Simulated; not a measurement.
# Bi2CO5, r2SCAN: a self-consistent calculation at fixed positions

Program: an electronic-structure code (development build), plane waves with its own PAW datasets. The cell matches entry 9004677 of the Crystallography Open Database, at 1.036 times its volume per atom.

## Input

Lengths are in Å, energies in eV and positions fractional. Keys for the starting density, mixing and convergence are left out.

```yaml
crystal:
  lattice:
    - [-1.9550735, 1.95355598, 6.91736871]
    - [1.9550735, -1.95355598, 6.91736871]
    - [1.9550735, 1.95355598, -6.91736871]
  atoms:
    - { symbol: Bi, position: [0.0, 0.0, 0.0] }
    - { symbol: Bi, position: [0.68433, 0.68433, 0.0] }
    - { symbol: C, position: [0.338, 0.338, 0.0] }
    - { symbol: O, position: [0.604, 0.104, 0.5] }
    - { symbol: O, position: [0.102, 0.602, 0.5] }
    - { symbol: O, position: [0.591, 0.305, 0.286] }
    - { symbol: O, position: [0.019, 0.305, 0.714] }
    - { symbol: O, position: [0.443, 0.443, 0.0] }
kpoints:
  mp_grid: { grid: [5, 5, 6], shift: [0.5, 0.5, 0.0] }
magnetization:
  spin_polarized: false
scf:
  occupations: { method: fermi_dirac, width: 0.032 }
  lower_state_search: "off"
hamiltonian:
  pseudopotentials: { kind: paw }
  xc: r2scan
basis:
  ecutwfc: 500
```

## Result

- Free energy: -27910.2761 eV per cell, -3488.7845 eV per atom (its zero depends on the PAW datasets)
- Energy extrapolated to zero smearing: -27910.2739 eV per cell
- Valence electrons: 64
- k-points at the start of the run: 76
- Spin: not polarised

Electrons near each atom are the smooth valence density's integral over a sphere (radii in Å: Bi 1.40, C 1.06, O 0.95). The spheres may overlap, only waves up to 11 Å⁻¹ are summed, and the values aren't ionic charges.

| Atom | Electrons |
|---|---|
| Bi 1 | 12.43 |
| Bi 2 | 12.67 |
| C 3 | 6.19 |
| O 4 | 5.69 |
| O 5 | 5.68 |
| O 6 | 6.18 |
| O 7 | 6.18 |
| O 8 | 5.75 |

Long-wave Fourier components of the smooth valence density, as its integral over the cell times exp(-iG·r), in electrons:

| h k l | d, Å | Re | Im |
|---|---|---|---|
| 1 1 -1 | 6.917 | 1.21 | -6.35 |
| 1 0 -1 | 3.763 | -3.85 | -4.77 |
| 0 1 0 | 3.763 | -3.85 | -4.77 |
| 0 1 -1 | 3.760 | 0.44 | 7.04 |
| 1 0 0 | 3.760 | 0.44 | 7.04 |
| 2 2 -2 | 3.459 | 1.15 | -2.70 |
| 2 1 -2 | 2.982 | 22.5 | -2.06 |
| 1 2 -1 | 2.982 | 22.5 | -2.06 |
| 1 2 -2 | 2.981 | 13.4 | -7.72 |
| 2 1 -1 | 2.981 | 13.4 | -7.72 |
| 0 0 1 | 2.764 | 10.0 | 0.00 |
| 1 -1 0 | 2.764 | 10.0 | 0.00 |
| 1 1 -2 | 2.567 | 3.42 | 5.97 |
| 0 2 -1 | 2.567 | 3.42 | 5.97 |

This state isn't known to be the ground state.
